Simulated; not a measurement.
# Cl4Hg2, PBE: a self-consistent calculation at fixed positions

Program: an electronic-structure code (development build), plane waves with its own PAW datasets. The cell is a crystal's, with a point defect. It was generated, and needn't be a real material.

## Input

Lengths are in Å, energies in eV and positions fractional. Keys for the starting density, mixing and convergence are left out.

```yaml
crystal:
  lattice:
    - [3.688349, 5.460628, 0.12241]
    - [3.737045, -1.854173, 0.030933]
    - [0.096533, 1.747292, -6.26103]
  atoms:
    - { symbol: Cl, position: [0.984312, 0.997903, 0.9988] }
    - { symbol: Hg, position: [0.49468, 0.519126, 0.985376] }
    - { symbol: Cl, position: [0.249207, 0.531871, 0.77016] }
    - { symbol: Hg, position: [0.77669, 0.986799, 0.758153] }
    - { symbol: Cl, position: [0.260263, 0.971855, 0.224968] }
    - { symbol: Cl, position: [0.73435, 0.461108, 0.227463] }
kpoints:
  mp_grid: { grid: [3, 5, 3], shift: [0.5, 0.0, 0.0] }
magnetization:
  spin_polarized: false
scf:
  occupations: { method: fermi_dirac }
  lower_state_search: "off"
hamiltonian:
  pseudopotentials: { kind: paw }
  xc: pbe
basis:
  ecutwfc: 420
```

## Result

- Free energy: -31943.8554 eV per cell, -5323.9759 eV per atom (its zero depends on the PAW datasets)
- Energy extrapolated to zero smearing: -31943.7816 eV per cell
- Valence electrons: 68
- k-points at the start of the run: 23
- Spin: not polarised

Electrons near each atom are the smooth valence density's integral over a sphere (radii in Å: Cl 1.28, Hg 1.40). The spheres may overlap, only waves up to 11 Å⁻¹ are summed, and the values aren't ionic charges.

| Atom | Electrons |
|---|---|
| Cl 1 | 6.22 |
| Hg 2 | 18.66 |
| Cl 3 | 6.18 |
| Hg 4 | 18.61 |
| Cl 5 | 6.20 |
| Cl 6 | 6.13 |

Long-wave Fourier components of the smooth valence density, as the integral over the cell of the density times exp(-iG·r), in electrons:

| h k l | d, Å | Re | Im |
|---|---|---|---|
| 1 0 0 | 6.354 | -9.82 | 11.3 |
| 0 0 1 | 6.283 | 26.9 | 13.3 |
| 1 0 1 | 5.097 | -21.9 | 2.27 |
| 0 1 0 | 4.090 | 0.29 | 3.75 |
| 1 0 -1 | 4.026 | -0.04 | -1.77 |
| 1 1 0 | 3.725 | 22.8 | 9.43 |
| 0 1 -1 | 3.683 | -7.16 | -6.80 |
| 0 1 1 | 3.219 | -11.1 | 9.93 |
| 1 -1 0 | 3.211 | 17.7 | 11.3 |
| 1 1 1 | 3.208 | -6.80 | 0.79 |
| 1 1 -1 | 3.201 | 40.8 | -2.12 |
| 2 0 0 | 3.177 | -6.93 | 5.53 |
| 1 -1 1 | 3.173 | -7.40 | 7.43 |
| 2 0 1 | 3.144 | 9.72 | -5.66 |

This state isn't known to be the ground state.
